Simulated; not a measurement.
# Cl6Ni2, a composed functional: a self-consistent calculation at fixed positions

Program: an electronic-structure code (development build), plane waves with its own PAW datasets. The cell is a known structure type with other elements put in, then strained and with its atoms displaced. It was generated, and needn't be a real material.

## Input

Lengths are in Å, energies in eV and positions fractional. Keys for the starting density, mixing and convergence are left out.

```yaml
crystal:
  lattice:
    - [6.190612, 0.007942, 0.006729]
    - [-3.088428, 5.336416, -0.003496]
    - [0.00621, -0.000141, 5.689533]
  atoms:
    - { symbol: Cl, position: [0.310644, 0.003898, 0.270008] }
    - { symbol: Cl, position: [0.327811, 0.311728, 0.738207] }
    - { symbol: Cl, position: [0.991937, 0.302661, 0.243471] }
    - { symbol: Cl, position: [0.703226, 0.022137, 0.747097] }
    - { symbol: Cl, position: [0.67311, 0.688204, 0.264624] }
    - { symbol: Cl, position: [0.999101, 0.691881, 0.752622] }
    - { symbol: Ni, position: [0.997702, 0.976259, 0.022943] }
    - { symbol: Ni, position: [0.990951, 0.981584, 0.52893] }
kpoints:
  mp_grid: { grid: [4, 4, 3], shift: [0.0, 0.5, 0.0] }
magnetization:
  spin_polarized: false
scf:
  occupations: { method: gaussian, width: 0.1019 }
  lower_state_search: "off"
hamiltonian:
  pseudopotentials: { kind: paw }
  xc: { exchange: { b88: 0.48, slater: 0.52 }, correlation: lda }
basis:
  ecutwfc: 420
```

## Result

- Free energy: -18079.5754 eV per cell, -2259.9469 eV per atom (its zero depends on the PAW datasets)
- Energy extrapolated to zero smearing: -18079.5346 eV per cell
- Valence electrons: 78
- k-points at the start of the run: 24
- Spin: not polarised

Electrons near each atom are the smooth valence density's integral over a sphere (radii in Å: Cl 1.28, Ni 1.38). The spheres may overlap, only waves up to 11 Å⁻¹ are summed, and the values aren't ionic charges.

| Atom | Electrons |
|---|---|
| Cl 1 | 6.10 |
| Cl 2 | 6.07 |
| Cl 3 | 6.08 |
| Cl 4 | 6.10 |
| Cl 5 | 6.10 |
| Cl 6 | 6.16 |
| Ni 7 | 17.39 |
| Ni 8 | 17.54 |

Long-wave Fourier components of the smooth valence density, as its integral over the cell times exp(-iG·r), in electrons:

| h k l | d, Å | Re | Im |
|---|---|---|---|
| 0 0 1 | 5.689 | -1.34 | 0.65 |
| 1 0 0 | 5.362 | 34.4 | 1.62 |
| 1 -1 0 | 5.350 | 34.9 | -3.32 |
| 0 1 0 | 5.340 | 35.0 | 3.25 |
| 1 0 1 | 3.906 | 0.56 | 0.66 |
| 1 -1 1 | 3.901 | 0.24 | -0.21 |
| 1 0 -1 | 3.898 | 1.41 | -1.11 |
| 0 1 -1 | 3.894 | -0.81 | -0.07 |
| 1 -1 -1 | 3.894 | -1.50 | -0.90 |
| 0 1 1 | 3.894 | -0.04 | 0.75 |
| 2 -1 0 | 3.095 | 15.2 | -1.72 |
| 1 1 0 | 3.090 | 18.1 | 4.72 |
| 1 -2 0 | 3.083 | 16.0 | -6.50 |
| 0 0 2 | 2.845 | 5.81 | -7.83 |

This state isn't known to be the ground state.
